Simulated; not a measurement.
# MnO, PBEsol +U: a self-consistent calculation at fixed positions

Program: an electronic-structure code (development build), plane waves with its own PAW datasets. The cell is a known structure type with other elements put in, at an estimated volume. It was generated, and needn't be a real material.

## Input

Lengths are in Å, energies in eV and positions fractional. Keys for the starting density, mixing and convergence are left out.

```yaml
crystal:
  lattice:
    - [0.0, 2.25264936, 2.25264936]
    - [2.25264936, 0.0, 2.25264936]
    - [2.25264936, 2.25264936, 0.0]
  atoms:
    - { symbol: Mn, position: [0.0, 0.0, 0.0], spin: 5.0 }
    - { symbol: O, position: [0.5, 0.5, 0.5] }
kpoints:
  mp_grid: { grid: [7, 7, 7], shift: [0.0, 0.0, 0.0] }
magnetization:
  spin_polarized: true
scf:
  occupations: { method: fermi_dirac }
hamiltonian:
  pseudopotentials: { kind: paw }
  xc: pbesol
  hubbard:
    projectors: all-electron-ortho-atomic
    sites: [{ species: Mn, l: d, u_eff: 6.16 }]
basis:
  ecutwfc: 420
```

## Result

- Free energy: -4428.3799 eV per cell, -2214.1900 eV per atom (its zero depends on the PAW datasets)
- Energy extrapolated to zero smearing: -4428.3793 eV per cell
- Valence electrons: 21
- k-points at the start of the run: 20
- Spin: collinear
- Total spin moment of the cell: about 5.0 μB

Electrons near each atom are the smooth valence density's integral over a sphere (radii in Å: Mn 1.40, O 0.95). The spheres may overlap, only waves up to 11 Å⁻¹ are summed, and the values aren't ionic charges. The spin moments are the program's own, from other spheres that don't overlap.

| Atom | Electrons | Spin moment, μB |
|---|---|---|
| Mn 1 | 14.05 | 4.33 |
| O 2 | 5.66 | 0.12 |

Eigenvalues of the Hubbard occupation matrices (spin up; spin down):

- Mn 1 3d: 0.99 0.99 1.00 1.00 1.00; 0.02 0.02 0.02 0.07 0.07

Long-wave Fourier components of the smooth valence density, as its integral over the cell times exp(-iG·r), in electrons:

| h k l | d, Å | Re | Im |
|---|---|---|---|
| 0 0 1 | 2.601 | 5.37 | 0.00 |
| 0 1 0 | 2.601 | 5.37 | 0.00 |
| 1 0 0 | 2.601 | 5.37 | 0.00 |
| 1 1 1 | 2.601 | 5.37 | 0.00 |
| 0 1 1 | 2.253 | 12.0 | 0.00 |
| 1 0 1 | 2.253 | 12.0 | 0.00 |
| 1 1 0 | 2.253 | 12.0 | 0.00 |
| 0 1 -1 | 1.593 | 7.80 | 0.00 |
| 1 0 -1 | 1.593 | 7.80 | 0.00 |
| 1 1 2 | 1.593 | 7.80 | 0.00 |
| 1 2 1 | 1.593 | 7.80 | 0.00 |
| 1 -1 0 | 1.593 | 7.80 | 0.00 |
| 2 1 1 | 1.593 | 7.80 | 0.00 |
| 0 1 2 | 1.358 | 3.12 | 0.00 |

This state isn't known to be the ground state.
